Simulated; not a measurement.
# C5NSeH9, r2SCAN: a self-consistent calculation at fixed positions

Program: an electronic-structure code (development build), plane waves with its own PAW datasets. The system is an isolated atom, molecule or cluster in a periodic box.

## Input

Lengths are in Å, energies in eV and positions fractional. Keys for the starting density, mixing and convergence are left out.

```yaml
crystal:
  lattice:
    - [14.949328, 0.0, 0.0]
    - [0.0, 15.320873, 0.0]
    - [0.0, 0.0, 14.00447]
  atoms:
    - { symbol: C, position: [0.593472588, 0.566381044, 0.465303351] }
    - { symbol: "N", position: [0.599973923, 0.489076486, 0.436522926] }
    - { symbol: C, position: [0.522888096, 0.432662848, 0.420366346] }
    - { symbol: C, position: [0.492001926, 0.395167596, 0.518270011] }
    - { symbol: C, position: [0.499935525, 0.607936827, 0.482851807] }
    - { symbol: C, position: [0.467728474, 0.607298779, 0.569702802] }
    - { symbol: Se, position: [0.435814707, 0.660322851, 0.379847449] }
    - { symbol: H, position: [0.65188064, 0.604712732, 0.475401674] }
    - { symbol: H, position: [0.542954853, 0.380419035, 0.371606375] }
    - { symbol: H, position: [0.470303268, 0.468355392, 0.386936468] }
    - { symbol: H, position: [0.422928632, 0.373600862, 0.507603618] }
    - { symbol: H, position: [0.530998673, 0.339677149, 0.533667929] }
    - { symbol: H, position: [0.498067519, 0.440230396, 0.569965354] }
    - { symbol: H, position: [0.504223965, 0.579770714, 0.628393625] }
    - { symbol: H, position: [0.404602971, 0.634993313, 0.585581646] }
    - { symbol: H, position: [0.34811936, 0.613230937, 0.397640741] }
kpoints:
  mp_grid: { grid: [1, 1, 1], shift: [0.0, 0.0, 0.0] }
magnetization:
  spin_polarized: false
scf:
  occupations: { method: fermi_dirac }
  lower_state_search: "off"
hamiltonian:
  pseudopotentials: { kind: paw }
  xc: r2scan
basis:
  ecutwfc: 500
```

## Result

- Free energy: -7263.3360 eV per cell, -453.9585 eV per atom (its zero depends on the PAW datasets)
- Energy extrapolated to zero smearing: -7263.3360 eV per cell
- Valence electrons: 50
- k-points at the start of the run: 1
- Spin: not polarised

Electrons near each atom are the smooth valence density's integral over a sphere (radii in Å: C 1.06, N 1.02, Se 1.40, H 0.66). The spheres may overlap, only waves up to 11 Å⁻¹ are summed, and the values aren't ionic charges.

| Atom | Electrons |
|---|---|
| C 1 | 4.86 |
| N 2 | 5.46 |
| C 3 | 4.72 |
| C 4 | 4.74 |
| C 5 | 4.50 |
| C 6 | 4.70 |
| Se 7 | 15.29 |
| H 8 | 0.91 |
| H 9 | 0.89 |
| H 10 | 0.93 |
| H 11 | 0.88 |
| H 12 | 0.93 |
| H 13 | 1.00 |
| H 14 | 0.89 |
| H 15 | 0.91 |
| H 16 | 0.67 |

Long-wave Fourier components of the smooth valence density, as its integral over the cell times exp(-iG·r), in electrons:

| h k l | d, Å | Re | Im |
|---|---|---|---|
| 0 1 0 | 15.321 | -36.5 | 15.1 |
| 1 0 0 | 14.949 | -44.9 | -2.17 |
| 0 0 1 | 14.005 | -41.9 | -13.9 |
| 1 1 0 | 10.700 | 38.1 | -13.9 |
| 1 -1 0 | 10.700 | 27.1 | 12.2 |
| 0 1 1 | 10.337 | 38.6 | -2.17 |
| 0 1 -1 | 10.337 | 23.7 | -20.0 |
| 1 0 1 | 10.220 | 35.6 | 12.7 |
| 1 0 -1 | 10.220 | 39.5 | -11.5 |
| 1 1 1 | 8.502 | -37.9 | 0.06 |
| 1 1 -1 | 8.502 | -25.3 | 22.1 |
| 1 -1 1 | 8.502 | -17.4 | -12.2 |
| 1 -1 -1 | 8.502 | -30.7 | -3.70 |
| 0 2 0 | 7.660 | 7.67 | -16.0 |

This state isn't known to be the ground state.
